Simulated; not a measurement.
# Sn8Nb3, PBEsol +U: a self-consistent calculation at fixed positions

Program: an electronic-structure code (development build), plane waves with its own PAW datasets. The cell is a crystal's, with a point defect. It was generated, and needn't be a real material.

## Input

Lengths are in Å, energies in eV and positions fractional. Keys for the starting density, mixing and convergence are left out.

```yaml
crystal:
  lattice:
    - [0.131306, 5.523809, -0.071756]
    - [-0.042793, -2.88381, 9.774553]
    - [4.953603, 2.87713, -0.02407]
  atoms:
    - { symbol: Sn, position: [0.815207, 0.006835, 0.346221] }
    - { symbol: Sn, position: [0.191794, 0.006782, 0.659843] }
    - { symbol: Sn, position: [0.436139, 0.524419, 0.142956] }
    - { symbol: Sn, position: [0.087366, 0.504775, 0.846131] }
    - { symbol: Nb, position: [0.882862, 0.762006, 0.994964] }
    - { symbol: Nb, position: [0.128522, 0.256842, 0.500314] }
    - { symbol: Nb, position: [0.338708, 0.739945, 0.508068] }
    - { symbol: Sn, position: [0.394112, 0.831323, 0.024209] }
    - { symbol: Sn, position: [0.554155, 0.170923, 0.019036] }
    - { symbol: Sn, position: [0.841566, 0.669342, 0.492913] }
    - { symbol: Sn, position: [0.68458, 0.329001, 0.485441] }
kpoints:
  mp_grid: { grid: [4, 2, 4], shift: [0.0, 0.0, 0.5] }
magnetization:
  spin_polarized: false
scf:
  occupations: { method: fermi_dirac }
  lower_state_search: "off"
hamiltonian:
  pseudopotentials: { kind: paw }
  xc: pbesol
  hubbard:
    projectors: all-electron-ortho-atomic
    sites: [{ species: Nb, l: d, u_eff: 1.69 }]
basis:
  ecutwfc: 420
```

## Result

- Free energy: -61078.2109 eV per cell, -5552.5646 eV per atom (its zero depends on the PAW datasets)
- Energy extrapolated to zero smearing: -61078.0982 eV per cell
- Valence electrons: 151
- k-points at the start of the run: 16
- Spin: not polarised

Electrons near each atom are the smooth valence density's integral over a sphere (radii in Å: Sn 1.40, Nb 1.40). The spheres may overlap, only waves up to 11 Å⁻¹ are summed, and the values aren't ionic charges.

| Atom | Electrons |
|---|---|
| Sn 1 | 12.25 |
| Sn 2 | 12.27 |
| Sn 3 | 12.33 |
| Sn 4 | 12.28 |
| Nb 5 | 11.53 |
| Nb 6 | 11.25 |
| Nb 7 | 11.57 |
| Sn 8 | 12.36 |
| Sn 9 | 12.22 |
| Sn 10 | 12.36 |
| Sn 11 | 12.21 |

Eigenvalues of the Hubbard occupation matrices (for one spin):

- Nb 5 4d: 0.37 0.40 0.46 0.48 0.60
- Nb 6 4d: 0.31 0.45 0.46 0.50 0.54
- Nb 7 4d: 0.38 0.39 0.47 0.49 0.59

Long-wave Fourier components of the smooth valence density, as its integral over the cell times exp(-iG·r), in electrons:

| h k l | d, Å | Re | Im |
|---|---|---|---|
| 0 1 0 | 9.736 | -0.20 | 13.2 |
| 0 0 1 | 4.884 | -9.11 | -2.98 |
| 0 2 0 | 4.868 | -9.75 | -4.75 |
| 1 -1 1 | 4.779 | 3.11 | -10.2 |
| 1 0 1 | 4.734 | -1.02 | 11.6 |
| 1 -1 0 | 4.604 | -5.72 | -3.93 |
| 1 0 0 | 4.552 | -0.88 | -2.89 |
| 0 1 1 | 4.375 | -2.12 | 9.93 |
| 0 1 -1 | 4.356 | -2.29 | 11.9 |
| 1 -2 1 | 3.951 | 7.12 | -11.2 |
| 1 1 1 | 3.876 | 2.91 | 5.88 |
| 1 -2 0 | 3.857 | 3.15 | -6.05 |
| 1 1 0 | 3.768 | 4.48 | 4.16 |
| 0 2 1 | 3.458 | 7.37 | 2.91 |

This state isn't known to be the ground state.
